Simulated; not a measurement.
# SSr, HSE06: a self-consistent calculation at fixed positions

Program: an electronic-structure code (development build), plane waves with its own PAW datasets. The cell is a crystal's, with a point defect. It was generated, and needn't be a real material.

## Input

Lengths are in Å, energies in eV and positions fractional. Keys for the starting density, mixing and convergence are left out.

```yaml
crystal:
  lattice:
    - [-0.004673, 3.124003, 3.106662]
    - [3.120016, 0.041104, 3.060885]
    - [3.132436, 3.090646, 0.028683]
  atoms:
    - { symbol: S, position: [0.653495, 0.426735, 0.48782] }
    - { symbol: Sr, position: [0.967367, 0.938711, 0.067149] }
kpoints:
  mp_grid: { grid: [3, 3, 3], shift: [0, 0, 0] }
magnetization:
  spin_polarized: false
scf:
  occupations: { method: fermi_dirac }
hamiltonian:
  pseudopotentials: { kind: paw }
  xc: hse06
basis:
  ecutwfc: 420
```

## Result

The hybrid ran on the mesh above. Its free energy and density were then corrected to a 5×5×5 mesh, by adding the change that a PBE run showed between the two meshes.

- Free energy: -4453.2991 eV per cell, -2226.6496 eV per atom (its zero depends on the PAW datasets)
- Valence electrons: 16
- k-points at the start of the run: 14
- Spin: not polarised

Electrons near each atom are the smooth valence density's integral over a sphere (radii in Å: S 1.32, Sr 1.40). The spheres may overlap, only waves up to 11 Å⁻¹ are summed, and the values aren't ionic charges.

| Atom | Electrons |
|---|---|
| S 1 | 5.42 |
| Sr 2 | 8.09 |

Long-wave Fourier components of the smooth valence density, as its integral over the cell times exp(-iG·r), in electrons:

| h k l | d, Å | Re | Im |
|---|---|---|---|
| 1 0 0 | 3.606 | 3.49 | 4.13 |
| 1 1 1 | 3.599 | 2.26 | 2.44 |
| 0 0 1 | 3.554 | 1.54 | -2.55 |
| 0 1 0 | 3.535 | 1.97 | 0.51 |
| 0 1 1 | 3.128 | 7.41 | 1.34 |
| 1 0 1 | 3.086 | 6.49 | -3.28 |
| 1 1 0 | 3.069 | 6.42 | 1.22 |
| 2 1 1 | 2.203 | 2.88 | -0.09 |
| 1 1 2 | 2.200 | 3.87 | -1.13 |
| 1 0 -1 | 2.197 | 2.89 | 0.69 |
| 1 -1 0 | 2.194 | 2.99 | -1.65 |
| 1 2 1 | 2.185 | 3.51 | 1.49 |
| 0 1 -1 | 2.150 | 2.85 | 2.33 |
| 1 -1 -1 | 1.887 | 1.96 | 1.00 |

This state isn't known to be the ground state.
